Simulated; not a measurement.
# YSe, PBE: a self-consistent calculation at fixed positions

Program: an electronic-structure code (development build), plane waves with its own PAW datasets. The cell is a known structure type with other elements put in, then strained and with its atoms displaced. It was generated, and needn't be a real material.

## Input

Lengths are in Å, energies in eV and positions fractional. Keys for the starting density, mixing and convergence are left out.

```yaml
crystal:
  lattice:
    - [0.010387, 3.072246, 3.099609]
    - [3.11304, -0.014506, 3.124502]
    - [3.074527, 3.058627, 0.024006]
  atoms:
    - { symbol: "Y", position: [0.031286, 0.014829, 0.950829] }
    - { symbol: Se, position: [0.500152, 0.52366, 0.517191] }
kpoints:
  mp_grid: { grid: [5, 5, 5], shift: [0.5, 0.5, 0.0] }
magnetization:
  spin_polarized: false
scf:
  occupations: { method: gaussian, width: 0.1739 }
  lower_state_search: "off"
hamiltonian:
  pseudopotentials: { kind: paw }
  xc: pbe
basis:
  ecutwfc: 420
```

## Result

- Free energy: -9320.8119 eV per cell, -4660.4060 eV per atom (its zero depends on the PAW datasets)
- Energy extrapolated to zero smearing: -9320.7980 eV per cell
- Valence electrons: 27
- k-points at the start of the run: 63
- Spin: not polarised

Electrons near each atom are the smooth valence density's integral over a sphere (radii in Å: Y 1.40, Se 1.40). The spheres may overlap, only waves up to 11 Å⁻¹ are summed, and the values aren't ionic charges.

| Atom | Electrons |
|---|---|
| Y 1 | 8.76 |
| Se 2 | 15.06 |

Long-wave Fourier components of the smooth valence density, as its integral over the cell times exp(-iG·r), in electrons:

| h k l | d, Å | Re | Im |
|---|---|---|---|
| 0 1 0 | 3.595 | -5.76 | 1.22 |
| 1 1 1 | 3.572 | -5.47 | 3.23 |
| 1 0 0 | 3.556 | -5.99 | -1.22 |
| 0 0 1 | 3.535 | -6.10 | 3.21 |
| 1 1 0 | 3.100 | 16.2 | -3.21 |
| 0 1 1 | 3.088 | 15.9 | -1.65 |
| 1 0 1 | 3.073 | 16.3 | -0.59 |
| 1 2 1 | 2.205 | 11.2 | -3.63 |
| 1 -1 0 | 2.188 | 11.7 | 0.90 |
| 0 1 -1 | 2.182 | 11.5 | -1.66 |
| 2 1 1 | 2.182 | 11.5 | -2.76 |
| 1 0 -1 | 2.171 | 11.3 | -0.71 |
| 1 1 2 | 2.168 | 11.0 | -1.94 |
| 1 2 0 | 1.877 | -4.57 | 1.21 |

This state isn't known to be the ground state.
